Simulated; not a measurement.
# Os4Th2, LDA with spin-orbit coupling: a self-consistent calculation at fixed positions

Program: an electronic-structure code (development build), plane waves with its own PAW datasets. The cell is strained, with displaced atoms. It was generated, and needn't be a real material.

## Input

Lengths are in Å, energies in eV and positions fractional. Keys for the starting density, mixing and convergence are left out.

```yaml
crystal:
  lattice:
    - [0.013247, 3.871203, 3.801312]
    - [3.870593, 0.023733, 3.790827]
    - [3.873504, 3.863629, 0.020821]
  atoms:
    - { symbol: Os, position: [0.606165, 0.620852, 0.655676], spin: 2, spin_axis: [0.708, 0.7062, 0.00381] }
    - { symbol: Os, position: [0.13101, 0.652094, 0.591771], spin: 2, spin_axis: [0.708, 0.7062, 0.00381] }
    - { symbol: Os, position: [0.618234, 0.656223, 0.103091], spin: 2, spin_axis: [0.708, 0.7062, 0.00381] }
    - { symbol: Os, position: [0.634297, 0.103586, 0.643876], spin: 2, spin_axis: [0.708, 0.7062, 0.00381] }
    - { symbol: Th, position: [0.982272, 0.99027, 0.015916] }
    - { symbol: Th, position: [0.247817, 0.241046, 0.250611] }
kpoints:
  mp_grid: { grid: [4, 4, 4], shift: [0.5, 0.0, 0.5] }
magnetization:
  noncollinear: true
  spin_orbit: true
scf:
  occupations: { method: fermi_dirac }
hamiltonian:
  pseudopotentials: { kind: paw_fr }
  xc: lda
basis:
  ecutwfc: 420
```

## Result

- Free energy: -70472.1507 eV per cell, -11745.3585 eV per atom (its zero depends on the PAW datasets)
- Energy extrapolated to zero smearing: -70472.0589 eV per cell
- Valence electrons: 88
- k-points at the start of the run: 64
- Spin: spinor wavefunctions, with every site's spin moment under 0.01 μB

Electrons near each atom are the smooth valence density's integral over a sphere (radii in Å: Os 1.40, Th 1.40). The spheres may overlap, only waves up to 11 Å⁻¹ are summed, and the values aren't ionic charges.

| Atom | Electrons |
|---|---|
| Os 1 | 15.04 |
| Os 2 | 15.05 |
| Os 3 | 15.13 |
| Os 4 | 15.11 |
| Th 5 | 8.75 |
| Th 6 | 8.75 |

Long-wave Fourier components of the smooth valence density, as its integral over the cell times exp(-iG·r), in electrons:

| h k l | d, Å | Re | Im |
|---|---|---|---|
| 1 1 1 | 4.451 | -10.9 | -9.71 |
| 1 0 0 | 4.430 | -11.4 | 9.79 |
| 0 0 1 | 4.418 | -7.98 | 11.3 |
| 0 1 0 | 4.414 | -5.62 | 14.6 |
| 0 1 1 | 3.865 | -0.95 | -0.43 |
| 1 0 1 | 3.855 | -6.77 | -0.12 |
| 1 1 0 | 3.786 | 1.29 | 0.57 |
| 1 1 2 | 2.735 | 6.10 | 1.48 |
| 1 -1 0 | 2.724 | 5.98 | 3.21 |
| 2 1 1 | 2.712 | 5.86 | -0.06 |
| 1 2 1 | 2.708 | 5.63 | -2.88 |
| 1 0 -1 | 2.701 | 5.73 | 6.45 |
| 0 1 -1 | 2.690 | 5.72 | 0.07 |
| 1 2 2 | 2.332 | 9.79 | -12.8 |

This state isn't known to be the ground state.
